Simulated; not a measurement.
# Cr2F6, PBE: a self-consistent calculation at fixed positions

Program: an electronic-structure code (development build), plane waves with its own PAW datasets. The cell is strained, with displaced atoms. It was generated, and needn't be a real material.

## Input

Lengths are in Å, energies in eV and positions fractional. Keys for the starting density, mixing and convergence are left out.

```yaml
crystal:
  lattice:
    - [4.84251, 0.172833, 0.037193]
    - [-2.271577, 3.986521, 0.065005]
    - [-2.336155, 1.362609, 4.223906]
  atoms:
    - { symbol: Cr, position: [0.99834, 0.995565, 0.998357] }
    - { symbol: Cr, position: [0.491235, 0.488822, 0.54042] }
    - { symbol: F, position: [0.903601, 0.710928, 0.761408] }
    - { symbol: F, position: [0.281462, 0.425118, 0.769837] }
    - { symbol: F, position: [0.586638, 0.062533, 0.770366] }
    - { symbol: F, position: [0.094181, 0.247846, 0.229028] }
    - { symbol: F, position: [0.74526, 0.581798, 0.236847] }
    - { symbol: F, position: [0.450754, 0.918873, 0.261345] }
kpoints:
  mp_grid: { grid: [5, 5, 4], shift: [0.5, 0.0, 0.0] }
magnetization:
  spin_polarized: false
scf:
  occupations: { method: fermi_dirac }
  lower_state_search: "off"
hamiltonian:
  pseudopotentials: { kind: paw }
  xc: pbe
basis:
  ecutwfc: 420
```

## Result

- Free energy: -11605.5490 eV per cell, -1450.6936 eV per atom (its zero depends on the PAW datasets)
- Energy extrapolated to zero smearing: -11605.3435 eV per cell
- Valence electrons: 70
- k-points at the start of the run: 51
- Spin: not polarised

Electrons near each atom are the smooth valence density's integral over a sphere (radii in Å: Cr 1.40, F 0.96). The spheres may overlap, only waves up to 11 Å⁻¹ are summed, and the values aren't ionic charges.

| Atom | Electrons |
|---|---|
| Cr 1 | 14.41 |
| Cr 2 | 14.78 |
| F 3 | 6.75 |
| F 4 | 6.80 |
| F 5 | 6.75 |
| F 6 | 6.75 |
| F 7 | 6.72 |
| F 8 | 6.73 |

Long-wave Fourier components of the smooth valence density, as its integral over the cell times exp(-iG·r), in electrons:

| h k l | d, Å | Re | Im |
|---|---|---|---|
| 0 0 1 | 4.212 | 3.24 | 2.74 |
| 1 0 0 | 4.106 | -2.33 | 1.10 |
| 1 -1 -1 | 3.848 | 0.28 | -1.61 |
| 0 1 0 | 3.822 | -1.12 | 0.28 |
| 1 0 -1 | 3.495 | 20.0 | 3.55 |
| 0 1 1 | 3.483 | 18.1 | -3.70 |
| 1 -1 0 | 3.383 | 20.2 | 0.60 |
| 1 0 1 | 2.586 | 17.2 | -1.73 |
| 1 -1 -2 | 2.497 | 15.1 | 5.03 |
| 0 1 -1 | 2.445 | 15.6 | 3.00 |
| 1 1 0 | 2.438 | 0.15 | 1.17 |
| 2 -1 -1 | 2.416 | 3.19 | 4.07 |
| 1 -2 -1 | 2.293 | 1.83 | 2.74 |
| 0 1 2 | 2.187 | 0.75 | 3.89 |

This state isn't known to be the ground state.
